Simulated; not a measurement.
# O6B2Sc2, r2SCAN: a self-consistent calculation at fixed positions

Program: an electronic-structure code (development build), plane waves with its own PAW datasets. The cell matches entry 2018876 of the Crystallography Open Database, at 0.971 times its volume per atom.

## Input

Lengths are in Å, energies in eV and positions fractional. Keys for the starting density, mixing and convergence are left out.

```yaml
crystal:
  lattice:
    - [4.702048, 0.0, 0.0]
    - [-2.351024, 4.072094, 0.0]
    - [-2.351024, 1.357365, 5.038094]
  atoms:
    - { symbol: O, position: [0.96038, 0.75, 0.75] }
    - { symbol: O, position: [0.25, 0.46038, 0.75] }
    - { symbol: O, position: [0.53962, 0.03962, 0.75] }
    - { symbol: O, position: [0.03962, 0.25, 0.25] }
    - { symbol: O, position: [0.75, 0.53962, 0.25] }
    - { symbol: O, position: [0.46038, 0.96038, 0.25] }
    - { symbol: B, position: [0.25, 0.75, 0.75] }
    - { symbol: B, position: [0.75, 0.25, 0.25] }
    - { symbol: Sc, position: [0.0, 0.0, 0.0] }
    - { symbol: Sc, position: [0.5, 0.5, 0.5] }
kpoints:
  mp_grid: { grid: [5, 5, 4], shift: [0.5, 0.5, 0.5] }
magnetization:
  spin_polarized: false
scf:
  occupations: { method: fermi_dirac }
  lower_state_search: "off"
hamiltonian:
  pseudopotentials: { kind: paw }
  xc: r2scan
basis:
  ecutwfc: 500
```

## Result

- Free energy: -8022.8596 eV per cell, -802.2860 eV per atom (its zero depends on the PAW datasets)
- Energy extrapolated to zero smearing: -8022.8596 eV per cell
- Valence electrons: 64
- k-points at the start of the run: 30
- Spin: not polarised

Electrons near each atom are the smooth valence density's integral over a sphere (radii in Å: O 0.95, B 1.15, Sc 1.40). The spheres may overlap, only waves up to 11 Å⁻¹ are summed, and the values aren't ionic charges.

| Atom | Electrons |
|---|---|
| O 1 | 5.98 |
| O 2 | 5.98 |
| O 3 | 5.98 |
| O 4 | 5.98 |
| O 5 | 5.98 |
| O 6 | 5.98 |
| B 7 | 5.53 |
| B 8 | 5.53 |
| Sc 9 | 9.95 |
| Sc 10 | 9.95 |

Long-wave Fourier components of the smooth valence density, as its integral over the cell times exp(-iG·r), in electrons:

| h k l | d, Å | Re | Im |
|---|---|---|---|
| 0 1 1 | 3.585 | 6.23 | 0.00 |
| 1 0 -1 | 3.585 | 6.23 | 0.00 |
| 1 -1 0 | 3.585 | 6.23 | 0.00 |
| 1 0 1 | 2.770 | 18.0 | 0.00 |
| 1 -1 -2 | 2.770 | 18.0 | 0.00 |
| 0 1 -1 | 2.770 | 18.0 | 0.00 |
| 0 0 2 | 2.519 | -15.2 | 0.00 |
| 1 1 0 | 2.351 | 1.03 | 0.00 |
| 1 -2 -1 | 2.351 | 1.03 | 0.00 |
| 2 -1 -1 | 2.351 | 1.03 | 0.00 |
| 1 1 1 | 2.131 | -16.3 | 0.00 |
| 1 1 -1 | 2.131 | 16.3 | 0.00 |
| 1 -2 0 | 2.131 | -16.3 | 0.00 |
| 1 -2 -2 | 2.131 | 16.3 | 0.00 |

This state isn't known to be the ground state.
